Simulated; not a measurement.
# SrScSe2, a composed functional: a self-consistent calculation at fixed positions

Program: an electronic-structure code (development build), plane waves with its own PAW datasets. The cell is a known structure type with other elements put in, then strained and with its atoms displaced. It was generated, and needn't be a real material.

## Input

Lengths are in Å, energies in eV and positions fractional. Keys for the starting density, mixing and convergence are left out.

```yaml
crystal:
  lattice:
    - [2.074462, 3.585418, 0.043762]
    - [-2.117645, 3.61035, 0.006584]
    - [0.079875, -2.347391, 7.403794]
  atoms:
    - { symbol: Sr, position: [0.986884, 0.998422, 0.999212] }
    - { symbol: Sc, position: [0.494613, 0.511862, 0.501847] }
    - { symbol: Se, position: [0.245788, 0.237347, 0.722826] }
    - { symbol: Se, position: [0.772714, 0.7576, 0.282303] }
kpoints:
  mp_grid: { grid: [5, 5, 3], shift: [0.5, 0.0, 0.0] }
magnetization:
  spin_polarized: false
scf:
  occupations: { method: fermi_dirac }
  lower_state_search: "off"
hamiltonian:
  pseudopotentials: { kind: paw }
  xc: { exchange: slater, correlation: pbe }
basis:
  ecutwfc: 420
```

## Result

- Free energy: -16164.8694 eV per cell, -4041.2173 eV per atom (its zero depends on the PAW datasets)
- Energy extrapolated to zero smearing: -16164.8319 eV per cell
- Valence electrons: 53
- k-points at the start of the run: 38
- Spin: not polarised

Electrons near each atom are the smooth valence density's integral over a sphere (radii in Å: Sr 1.40, Sc 1.40, Se 1.40). The spheres may overlap, only waves up to 11 Å⁻¹ are summed, and the values aren't ionic charges.

| Atom | Electrons |
|---|---|
| Sr 1 | 8.03 |
| Sc 2 | 9.31 |
| Se 3 | 14.98 |
| Se 4 | 14.98 |

Long-wave Fourier components of the smooth valence density, as its integral over the cell times exp(-iG·r), in electrons:

| h k l | d, Å | Re | Im |
|---|---|---|---|
| 0 0 1 | 7.419 | -6.84 | 0.24 |
| 0 0 2 | 3.710 | -9.91 | 0.63 |
| 0 1 0 | 3.588 | -0.03 | 0.62 |
| 1 0 0 | 3.569 | 0.43 | 0.09 |
| 1 1 -1 | 3.543 | -0.68 | 0.66 |
| 0 1 -1 | 3.469 | -11.2 | -1.18 |
| 1 1 0 | 3.437 | -11.1 | 1.20 |
| 1 0 -1 | 3.405 | -11.2 | 1.72 |
| 1 0 1 | 3.055 | 32.1 | -1.02 |
| 0 1 1 | 3.035 | 32.1 | -0.48 |
| 1 1 -2 | 3.002 | 32.0 | 0.06 |
| 0 1 -2 | 2.830 | 4.69 | 0.62 |
| 1 1 1 | 2.817 | 5.14 | 0.33 |
| 1 0 -2 | 2.770 | 4.17 | -0.19 |

This state isn't known to be the ground state.
